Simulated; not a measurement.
# CmO2, r2SCAN0: a self-consistent calculation at fixed positions

Program: an electronic-structure code (development build), plane waves with its own PAW datasets. The cell is strained, with displaced atoms. It was generated, and needn't be a real material.

## Input

Lengths are in Å, energies in eV and positions fractional. Keys for the starting density, mixing and convergence are left out.

```yaml
crystal:
  lattice:
    - [-0.014349, 2.697499, 2.743095]
    - [2.786164, -0.039569, 2.768316]
    - [2.763668, 2.700223, -0.017073]
  atoms:
    - { symbol: Cm, position: [0.994553, 0.02364, 0.014694], spin: 7.0 }
    - { symbol: O, position: [0.319571, 0.180013, 0.263808] }
    - { symbol: O, position: [0.727252, 0.700862, 0.718516] }
kpoints:
  mp_grid: { grid: [6, 6, 6], shift: [0, 0, 0] }
magnetization:
  spin_polarized: true
scf:
  occupations: { method: fermi_dirac }
hamiltonian:
  pseudopotentials: { kind: paw }
  xc: r2scan0
basis:
  ecutwfc: 500
```

## Result

- Free energy: -17331.5913 eV per cell, -5777.1971 eV per atom (its zero depends on the PAW datasets)
- Energy extrapolated to zero smearing: -17331.5911 eV per cell
- Valence electrons: 30
- k-points at the start of the run: 112
- Spin: collinear
- Total spin moment of the cell: about 6.0 μB

Electrons near each atom are the smooth valence density's integral over a sphere (radii in Å: Cm 1.40, O 0.95). The spheres may overlap, only waves up to 11 Å⁻¹ are summed, and the values aren't ionic charges. The spin moments are the program's own, from other spheres that don't overlap.

| Atom | Electrons | Spin moment, μB |
|---|---|---|
| Cm 1 | 15.38 | 5.87 |
| O 2 | 5.73 | -0.28 |
| O 3 | 5.73 | -0.27 |

Long-wave Fourier components of the smooth valence density, as the integral over the cell of the density times exp(-iG·r), in electrons:

| h k l | d, Å | Re | Im |
|---|---|---|---|
| 0 1 0 | 3.215 | 10.6 | -1.23 |
| 0 0 1 | 3.180 | 8.69 | -0.98 |
| 1 0 0 | 3.175 | 7.37 | 0.71 |
| 1 1 1 | 3.153 | 13.0 | -1.09 |
| 0 1 1 | 2.782 | 0.68 | -5.72 |
| 1 1 0 | 2.764 | 0.46 | -2.89 |
| 1 0 1 | 2.718 | 0.77 | 0.22 |
| 1 2 1 | 1.964 | 9.31 | 1.59 |
| 1 0 -1 | 1.958 | 10.9 | -0.53 |
| 1 -1 0 | 1.957 | 9.97 | -1.85 |
| 0 1 -1 | 1.953 | 10.6 | 1.51 |
| 1 1 2 | 1.931 | 9.58 | 0.17 |
| 2 1 1 | 1.923 | 9.52 | -0.27 |
| 0 2 1 | 1.683 | 3.49 | -1.34 |

This state isn't known to be the ground state. An open f shell has many self-consistent states, and a run often ends in a higher one.
